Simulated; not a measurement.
# TiPbO3, r2SCAN +U: a self-consistent calculation at fixed positions

Program: an electronic-structure code (development build), plane waves with its own PAW datasets. The cell is strained, with displaced atoms. It was generated, and needn't be a real material.

## Input

Lengths are in Å, energies in eV and positions fractional. Keys for the starting density, mixing and convergence are left out.

```yaml
crystal:
  lattice:
    - [3.734617, 0.078984, -0.052565]
    - [0.078984, 3.986005, -0.025435]
    - [-0.055944, -0.027069, 4.258645]
  atoms:
    - { symbol: Ti, position: [0.99483, 0.002868, 0.034234] }
    - { symbol: Pb, position: [0.506005, 0.500878, 0.505808] }
    - { symbol: O, position: [0.999219, 0.005402, 0.607152] }
    - { symbol: O, position: [0.500326, 0.002903, 0.115937] }
    - { symbol: O, position: [0.994474, 0.497507, 0.108559] }
kpoints:
  mp_grid: { grid: [5, 5, 4], shift: [0.5, 0.5, 0.5] }
magnetization:
  spin_polarized: true
scf:
  occupations: { method: fermi_dirac }
hamiltonian:
  pseudopotentials: { kind: paw }
  xc: r2scan
  hubbard:
    projectors: all-electron-ortho-atomic
    sites: [{ species: Ti, l: d, u_eff: 5.27 }]
basis:
  ecutwfc: 500
```

## Result

- Free energy: -16131.3916 eV per cell, -3226.2783 eV per atom (its zero depends on the PAW datasets)
- Energy extrapolated to zero smearing: -16131.3916 eV per cell
- Valence electrons: 44
- k-points at the start of the run: 50
- Spin: collinear, with every site's spin moment under 0.01 μB

Electrons near each atom are the smooth valence density's integral over a sphere (radii in Å: Ti 1.40, Pb 1.40, O 0.95). The spheres may overlap, only waves up to 11 Å⁻¹ are summed, and the values aren't ionic charges.

| Atom | Electrons |
|---|---|
| Ti 1 | 11.85 |
| Pb 2 | 11.82 |
| O 3 | 5.73 |
| O 4 | 5.82 |
| O 5 | 5.75 |

Eigenvalues of the Hubbard occupation matrices (spin up; spin down):

- Ti 1 3d: 0.13 0.15 0.17 0.27 0.29; 0.13 0.15 0.17 0.27 0.29

Long-wave Fourier components of the smooth valence density, as the integral over the cell of the density times exp(-iG·r), in electrons:

| h k l | d, Å | Re | Im |
|---|---|---|---|
| 0 0 1 | 4.257 | 2.72 | -5.02 |
| 0 1 0 | 3.983 | 4.24 | -0.46 |
| 1 0 0 | 3.731 | 4.22 | 0.81 |
| 0 1 -1 | 2.926 | 10.4 | -1.05 |
| 0 1 1 | 2.892 | 10.3 | 0.71 |
| 1 0 -1 | 2.844 | 10.2 | -1.14 |
| 1 1 0 | 2.780 | 9.15 | -0.46 |
| 1 0 1 | 2.769 | 10.2 | 1.23 |
| 1 -1 0 | 2.670 | 8.77 | 0.14 |
| 1 1 -1 | 2.358 | -8.67 | -5.92 |
| 1 1 1 | 2.298 | -8.31 | 6.37 |
| 1 -1 -1 | 2.273 | -8.11 | -5.75 |
| 1 -1 1 | 2.250 | -8.19 | 6.15 |
| 0 0 2 | 2.129 | 11.2 | -12.4 |

This state isn't known to be the ground state.
